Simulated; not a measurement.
# O6Eu, r2SCAN: a self-consistent calculation at fixed positions

Program: an electronic-structure code (development build), plane waves with its own PAW datasets. The system is an isolated atom, molecule or cluster in a periodic box.

## Input

Lengths are in Å, energies in eV and positions fractional. Keys for the starting density, mixing and convergence are left out.

```yaml
crystal:
  lattice:
    - [16.105599, 0.0, 0.0]
    - [0.0, 15.195133, 0.0]
    - [0.0, 0.0, 15.696072]
  atoms:
    - { symbol: O, position: [0.461195675, 0.394333757, 0.398656828] }
    - { symbol: O, position: [0.540558926, 0.417664917, 0.618251386] }
    - { symbol: Eu, position: [0.50381577, 0.502010045, 0.499840882] }
    - { symbol: O, position: [0.627958328, 0.442492459, 0.456064734] }
    - { symbol: O, position: [0.372041672, 0.564082171, 0.542419454] }
    - { symbol: O, position: [0.459145752, 0.583385391, 0.381748614] }
    - { symbol: O, position: [0.540082392, 0.605666243, 0.593626714] }
kpoints:
  mp_grid: { grid: [1, 1, 1], shift: [0.0, 0.0, 0.0] }
magnetization:
  spin_polarized: false
scf:
  occupations: { method: fermi_dirac, width: 0.0136 }
hamiltonian:
  pseudopotentials: { kind: paw }
  xc: r2scan
basis:
  ecutwfc: 500
```

## Result

- Free energy: -12157.8519 eV per cell, -1736.8360 eV per atom (its zero depends on the PAW datasets)
- Energy extrapolated to zero smearing: -12157.8348 eV per cell
- Valence electrons: 53
- k-points at the start of the run: 1
- Spin: not polarised

Electrons near each atom are the smooth valence density's integral over a sphere (radii in Å: O 0.95, Eu 1.40). The spheres may overlap, only waves up to 11 Å⁻¹ are summed, and the values aren't ionic charges.

| Atom | Electrons |
|---|---|
| O 1 | 5.17 |
| O 2 | 5.19 |
| Eu 3 | 14.65 |
| O 4 | 5.20 |
| O 5 | 5.16 |
| O 6 | 5.18 |
| O 7 | 5.22 |

Long-wave Fourier components of the smooth valence density, as its integral over the cell times exp(-iG·r), in electrons:

| h k l | d, Å | Re | Im |
|---|---|---|---|
| 1 0 0 | 16.106 | -47.7 | 0.43 |
| 0 0 1 | 15.696 | -46.3 | -0.30 |
| 0 1 0 | 15.195 | -47.0 | 0.47 |
| 1 0 1 | 11.241 | 40.0 | -0.17 |
| 1 0 -1 | 11.241 | 42.8 | -0.73 |
| 1 1 0 | 11.052 | 45.1 | -0.87 |
| 1 -1 0 | 11.052 | 39.3 | -0.10 |
| 0 1 1 | 10.917 | 40.0 | -0.29 |
| 0 1 -1 | 10.917 | 42.8 | -0.81 |
| 1 1 1 | 9.037 | -37.7 | 0.76 |
| 1 1 -1 | 9.037 | -41.7 | 1.15 |
| 1 -1 1 | 9.037 | -34.4 | -0.24 |
| 1 -1 -1 | 9.037 | -34.2 | 0.29 |
| 2 0 0 | 8.053 | 34.8 | -0.81 |

This state isn't known to be the ground state.
